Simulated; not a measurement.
# Cu2Sb2Li4, a composed functional: a self-consistent calculation at fixed positions

Program: an electronic-structure code (development build), plane waves with its own PAW datasets. The cell is a known structure type with other elements put in, then strained and with its atoms displaced. It was generated, and needn't be a real material.

## Input

Lengths are in Å, energies in eV and positions fractional. Keys for the starting density, mixing and convergence are left out.

```yaml
crystal:
  lattice:
    - [4.425398, -0.003322, 0.003132]
    - [-2.215576, 3.827991, 0.003178]
    - [0.005965, 0.010431, 8.432117]
  atoms:
    - { symbol: Cu, position: [0.983255, 0.971516, 0.247865] }
    - { symbol: Cu, position: [0.052076, 0.040159, 0.757013] }
    - { symbol: Sb, position: [0.664685, 0.354656, 0.249304] }
    - { symbol: Sb, position: [0.316109, 0.651112, 0.755239] }
    - { symbol: Li, position: [0.628236, 0.311067, 0.576966] }
    - { symbol: Li, position: [0.346613, 0.65849, 0.090336] }
    - { symbol: Li, position: [0.679706, 0.329612, 0.918775] }
    - { symbol: Li, position: [0.349348, 0.678219, 0.4125] }
kpoints:
  mp_grid: { grid: [3, 3, 1], shift: [0, 0, 0] }
magnetization:
  spin_polarized: false
scf:
  occupations: { method: gaussian, width: 0.0352 }
hamiltonian:
  pseudopotentials: { kind: paw }
  xc:
    exchange: hjs_pbesol
    correlation: pbesol
    exx: { coeff: 0.269, omega: 0.235 }
basis:
  ecutwfc: 420
```

## Result

The hybrid ran on the mesh above. Its free energy and density were then corrected to a 5×5×2 mesh, by adding the change that a PBEsol run showed between the two meshes.

- Free energy: -26885.7250 eV per cell, -3360.7156 eV per atom (its zero depends on the PAW datasets)
- Valence electrons: 80
- k-points at the start of the run: 5
- Spin: not polarised

Electrons near each atom are the smooth valence density's integral over a sphere (radii in Å: Cu 1.40, Sb 1.40, Li 1.40). The spheres may overlap, only waves up to 11 Å⁻¹ are summed, and the values aren't ionic charges.

| Atom | Electrons |
|---|---|
| Cu 1 | 18.66 |
| Cu 2 | 18.69 |
| Sb 3 | 13.38 |
| Sb 4 | 13.36 |
| Li 5 | 2.67 |
| Li 6 | 2.70 |
| Li 7 | 2.69 |
| Li 8 | 2.66 |

Long-wave Fourier components of the smooth valence density, as the integral over the cell of the density times exp(-iG·r), in electrons:

| h k l | d, Å | Re | Im |
|---|---|---|---|
| 0 0 1 | 8.432 | 1.52 | -0.30 |
| 0 0 2 | 4.216 | -51.1 | 1.68 |
| 1 -1 0 | 3.833 | 18.8 | -2.96 |
| 1 0 0 | 3.829 | 16.6 | -4.08 |
| 0 1 0 | 3.826 | 14.7 | -1.05 |
| 1 -1 -1 | 3.490 | 15.0 | 1.92 |
| 1 -1 1 | 3.490 | -13.8 | -1.04 |
| 1 0 1 | 3.489 | 22.4 | 0.33 |
| 0 1 1 | 3.488 | -5.54 | 0.36 |
| 1 0 -1 | 3.483 | -19.9 | -0.66 |
| 0 1 -1 | 3.481 | 6.11 | -0.18 |
| 1 0 2 | 2.838 | -21.2 | 4.81 |
| 0 1 2 | 2.837 | -19.4 | 1.01 |
| 1 -1 -2 | 2.836 | -22.0 | 2.29 |

This state isn't known to be the ground state.
